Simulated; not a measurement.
# Cr2Cl4, PBE: a self-consistent calculation at fixed positions

Program: an electronic-structure code (development build), plane waves with its own PAW datasets. The cell is disordered. It was generated, and needn't be a real material.

## Input

Lengths are in Å, energies in eV and positions fractional. Keys for the starting density, mixing and convergence are left out.

```yaml
crystal:
  lattice:
    - [5.36549, -0.188332, 0.019683]
    - [0.515501, 6.062872, -0.209267]
    - [-0.074799, 0.715753, 4.608736]
  atoms:
    - { symbol: Cr, position: [0.676356, 0.663042, 0.964698] }
    - { symbol: Cr, position: [0.112608, 0.816293, 0.400358] }
    - { symbol: Cl, position: [0.761156, 0.164248, 0.082545] }
    - { symbol: Cl, position: [0.310967, 0.062553, 0.867223] }
    - { symbol: Cl, position: [0.460629, 0.410835, 0.49561] }
    - { symbol: Cl, position: [0.961969, 0.353464, 0.579161] }
kpoints:
  mp_grid: { grid: [4, 3, 4], shift: [0.0, 0.0, 0.0] }
magnetization:
  spin_polarized: false
scf:
  occupations: { method: fermi_dirac }
  lower_state_search: "off"
hamiltonian:
  pseudopotentials: { kind: paw }
  xc: pbe
basis:
  ecutwfc: 420
```

## Result

- Free energy: -11065.1560 eV per cell, -1844.1927 eV per atom (its zero depends on the PAW datasets)
- Energy extrapolated to zero smearing: -11064.8102 eV per cell
- Valence electrons: 56
- k-points at the start of the run: 26
- Spin: not polarised

Electrons near each atom are the smooth valence density's integral over a sphere (radii in Å: Cr 1.40, Cl 1.28). The spheres may overlap, only waves up to 11 Å⁻¹ are summed, and the values aren't ionic charges.

| Atom | Electrons |
|---|---|
| Cr 1 | 12.45 |
| Cr 2 | 12.47 |
| Cl 3 | 6.10 |
| Cl 4 | 6.07 |
| Cl 5 | 6.07 |
| Cl 6 | 6.06 |

Long-wave Fourier components of the smooth valence density, as the integral over the cell of the density times exp(-iG·r), in electrons:

| h k l | d, Å | Re | Im |
|---|---|---|---|
| 0 1 0 | 6.038 | -1.48 | 6.53 |
| 1 0 0 | 5.361 | 2.10 | 3.33 |
| 0 0 1 | 4.631 | 0.18 | -0.62 |
| 1 1 0 | 4.117 | 6.33 | -6.61 |
| 1 -1 0 | 3.909 | 4.56 | -11.6 |
| 0 1 1 | 3.905 | 7.28 | -0.94 |
| 1 0 -1 | 3.546 | -9.63 | 20.2 |
| 0 1 -1 | 3.481 | -2.52 | 4.67 |
| 1 0 1 | 3.464 | -12.1 | 10.4 |
| 1 1 1 | 3.177 | -3.27 | -21.8 |
| 1 -1 -1 | 3.136 | 10.4 | 1.36 |
| 0 2 0 | 3.019 | -9.09 | -0.44 |
| 1 1 -1 | 2.985 | -19.9 | -0.93 |
| 1 -1 1 | 2.857 | 5.16 | 8.40 |

This state isn't known to be the ground state. Spin polarisation was switched off, and a magnetic state may lie much lower.
